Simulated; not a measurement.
# DyB, a composed functional: a self-consistent calculation at fixed positions

Program: an electronic-structure code (development build), plane waves with its own PAW datasets. The cell is a known structure type with other elements put in, at an estimated volume. It was generated, and needn't be a real material.

## Input

Lengths are in Å, energies in eV and positions fractional. Keys for the starting density, mixing and convergence are left out.

```yaml
crystal:
  lattice:
    - [3.189037, 0.0, 0.0]
    - [0.0, 3.189037, 0.0]
    - [0.0, 0.0, 3.189037]
  atoms:
    - { symbol: Dy, position: [0.0, 0.0, 0.0] }
    - { symbol: B, position: [0.5, 0.5, 0.5] }
kpoints:
  mp_grid: { grid: [3, 3, 3], shift: [0, 0, 0] }
magnetization:
  spin_polarized: false
scf:
  occupations: { method: fermi_dirac }
hamiltonian:
  pseudopotentials: { kind: paw }
  xc:
    exchange: hjs_pbesol
    correlation: pbesol
    exx: { coeff: 0.199, omega: 0.183 }
basis:
  ecutwfc: 420
```

## Result

The hybrid ran on the mesh above. Its free energy and density were then corrected to a 6×6×6 mesh, by adding the change that a PBEsol run showed between the two meshes.

- Free energy: -10666.7730 eV per cell, -5333.3865 eV per atom (its zero depends on the PAW datasets)
- Valence electrons: 23
- Spin: not polarised

Electrons near each atom are the smooth valence density's integral over a sphere (radii in Å: Dy 1.40, B 1.15). The spheres may overlap, only waves up to 11 Å⁻¹ are summed, and the values aren't ionic charges.

| Atom | Electrons |
|---|---|
| Dy 1 | 18.05 |
| B 2 | 2.44 |

Long-wave Fourier components of the smooth valence density, as its integral over the cell times exp(-iG·r), in electrons:

| h k l | d, Å | Re | Im |
|---|---|---|---|
| 0 0 1 | 3.189 | 11.7 | 0.00 |
| 0 1 0 | 3.189 | 11.7 | 0.00 |
| 1 0 0 | 3.189 | 11.7 | 0.00 |
| 0 1 1 | 2.255 | 10.6 | 0.00 |
| 0 1 -1 | 2.255 | 10.6 | 0.00 |
| 1 0 1 | 2.255 | 10.6 | 0.00 |
| 1 0 -1 | 2.255 | 10.6 | 0.00 |
| 1 1 0 | 2.255 | 10.5 | 0.00 |
| 1 -1 0 | 2.255 | 10.5 | 0.00 |
| 1 1 1 | 1.841 | 7.63 | 0.00 |
| 1 1 -1 | 1.841 | 7.63 | 0.00 |
| 1 -1 1 | 1.841 | 7.63 | 0.00 |
| 1 -1 -1 | 1.841 | 7.63 | 0.00 |
| 0 0 2 | 1.595 | 6.22 | 0.00 |

A later search on this cell and these settings reached a state 329 meV per atom lower, so the state above isn't the ground state.
